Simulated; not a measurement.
# SnIr2Tb, PBE +U: a self-consistent calculation at fixed positions

Program: an electronic-structure code (development build), plane waves with its own PAW datasets. The cell is a known structure type with other elements put in, then strained and with its atoms displaced. It was generated, and needn't be a real material.

## Input

Lengths are in Å, energies in eV and positions fractional. Keys for the starting density, mixing and convergence are left out.

```yaml
crystal:
  lattice:
    - [0.01937, 3.24949, 3.413172]
    - [3.507814, -0.012102, 3.444643]
    - [3.48718, 3.260328, 0.008532]
  atoms:
    - { symbol: Sn, position: [0.98317, 0.987809, 0.038006] }
    - { symbol: Ir, position: [0.232868, 0.275157, 0.251357], spin: 1.0 }
    - { symbol: Ir, position: [0.750776, 0.749382, 0.782924], spin: 1.0 }
    - { symbol: Tb, position: [0.502983, 0.481847, 0.487915], spin: 6.0 }
kpoints:
  mp_grid: { grid: [5, 5, 5], shift: [0.5, 0.0, 0.0] }
magnetization:
  spin_polarized: true
scf:
  occupations: { method: fermi_dirac }
hamiltonian:
  pseudopotentials: { kind: paw }
  xc: pbe
  hubbard:
    projectors: all-electron-ortho-atomic
    sites:
      - { species: Ir, l: d, u_eff: 1.37 }
      - { species: Tb, l: f, u_eff: 3.1 }
basis:
  ecutwfc: 420
```

## Result

- Free energy: -39837.7159 eV per cell, -9959.4290 eV per atom (its zero depends on the PAW datasets)
- Energy extrapolated to zero smearing: -39837.6730 eV per cell
- Valence electrons: 67
- k-points at the start of the run: 63
- Spin: collinear
- Total spin moment of the cell: about 5.9 μB

Electrons near each atom are the smooth valence density's integral over a sphere (radii in Å: Sn 1.40, Ir 1.40, Tb 1.40). The spheres may overlap, only waves up to 11 Å⁻¹ are summed, and the values aren't ionic charges. The spin moments are the program's own, from other spheres that don't overlap.

| Atom | Electrons | Spin moment, μB |
|---|---|---|
| Sn 1 | 12.26 | 0.00 |
| Ir 2 | 15.92 | -0.07 |
| Ir 3 | 15.92 | -0.07 |
| Tb 4 | 16.94 | 5.99 |

Long-wave Fourier components of the smooth valence density, as its integral over the cell times exp(-iG·r), in electrons:

| h k l | d, Å | Re | Im |
|---|---|---|---|
| 0 1 0 | 3.935 | -5.85 | -0.67 |
| 1 1 1 | 3.916 | -5.53 | -2.66 |
| 0 0 1 | 3.905 | -1.68 | -3.64 |
| 1 0 0 | 3.888 | -2.53 | 1.36 |
| 0 1 1 | 3.488 | -0.80 | 5.18 |
| 1 1 0 | 3.424 | -1.01 | 3.45 |
| 1 0 1 | 3.261 | -0.50 | 0.76 |
| 1 2 1 | 2.458 | 31.3 | -0.48 |
| 1 0 -1 | 2.429 | 30.9 | 3.79 |
| 1 -1 0 | 2.382 | 30.6 | 0.90 |
| 1 1 2 | 2.382 | 29.6 | -3.19 |
| 0 1 -1 | 2.370 | 30.1 | 2.78 |
| 2 1 1 | 2.353 | 30.2 | 0.48 |
| 0 2 1 | 2.094 | -1.42 | -3.09 |

This state isn't known to be the ground state. An open f shell has many self-consistent states, and a run often ends in a higher one.
